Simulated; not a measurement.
# Co3Cr, r2SCAN: a self-consistent calculation at fixed positions

Program: an electronic-structure code (development build), plane waves with its own PAW datasets. The cell is a known structure type with other elements put in, at an estimated volume. It was generated, and needn't be a real material.

## Input

Lengths are in Å, energies in eV and positions fractional. Keys for the starting density, mixing and convergence are left out.

```yaml
crystal:
  lattice:
    - [3.511957, 0.0, 0.0]
    - [0.0, 3.511957, 0.0]
    - [0.0, 0.0, 3.511957]
  atoms:
    - { symbol: Co, position: [0.0, 0.5, 0.5] }
    - { symbol: Co, position: [0.5, 0.0, 0.5] }
    - { symbol: Co, position: [0.5, 0.5, 0.0] }
    - { symbol: Cr, position: [0.0, 0.0, 0.0] }
kpoints:
  mp_grid: { grid: [5, 5, 5], shift: [0.0, 0.0, 0.0] }
magnetization:
  spin_polarized: false
scf:
  occupations: { method: tetrahedron }
  lower_state_search: "off"
hamiltonian:
  pseudopotentials: { kind: paw }
  xc: r2scan
basis:
  ecutwfc: 500
```

## Result

- Free energy: -18775.8913 eV per cell, -4693.9728 eV per atom (its zero depends on the PAW datasets)
- Valence electrons: 65
- k-points at the start of the run: 10
- Spin: not polarised

Electrons near each atom are the smooth valence density's integral over a sphere (radii in Å: Co 1.39, Cr 1.40). The spheres may overlap, only waves up to 11 Å⁻¹ are summed, and the values aren't ionic charges.

| Atom | Electrons |
|---|---|
| Co 1 | 17.21 |
| Co 2 | 17.21 |
| Co 3 | 17.21 |
| Cr 4 | 13.92 |

Long-wave Fourier components of the smooth valence density, as its integral over the cell times exp(-iG·r), in electrons:

| h k l | d, Å | Re | Im |
|---|---|---|---|
| 0 0 1 | 3.512 | -3.28 | 0.00 |
| 0 1 0 | 3.512 | -3.28 | 0.00 |
| 1 0 0 | 3.512 | -3.28 | 0.00 |
| 0 1 1 | 2.483 | -3.21 | 0.00 |
| 0 1 -1 | 2.483 | -3.21 | 0.00 |
| 1 0 1 | 2.483 | -3.21 | 0.00 |
| 1 0 -1 | 2.483 | -3.21 | 0.00 |
| 1 1 0 | 2.483 | -3.21 | 0.00 |
| 1 -1 0 | 2.483 | -3.21 | 0.00 |
| 1 1 1 | 2.028 | 35.5 | 0.00 |
| 1 1 -1 | 2.028 | 35.5 | 0.00 |
| 1 -1 1 | 2.028 | 35.5 | 0.00 |
| 1 -1 -1 | 2.028 | 35.5 | 0.00 |
| 0 0 2 | 1.756 | 30.9 | 0.00 |

This state isn't known to be the ground state.
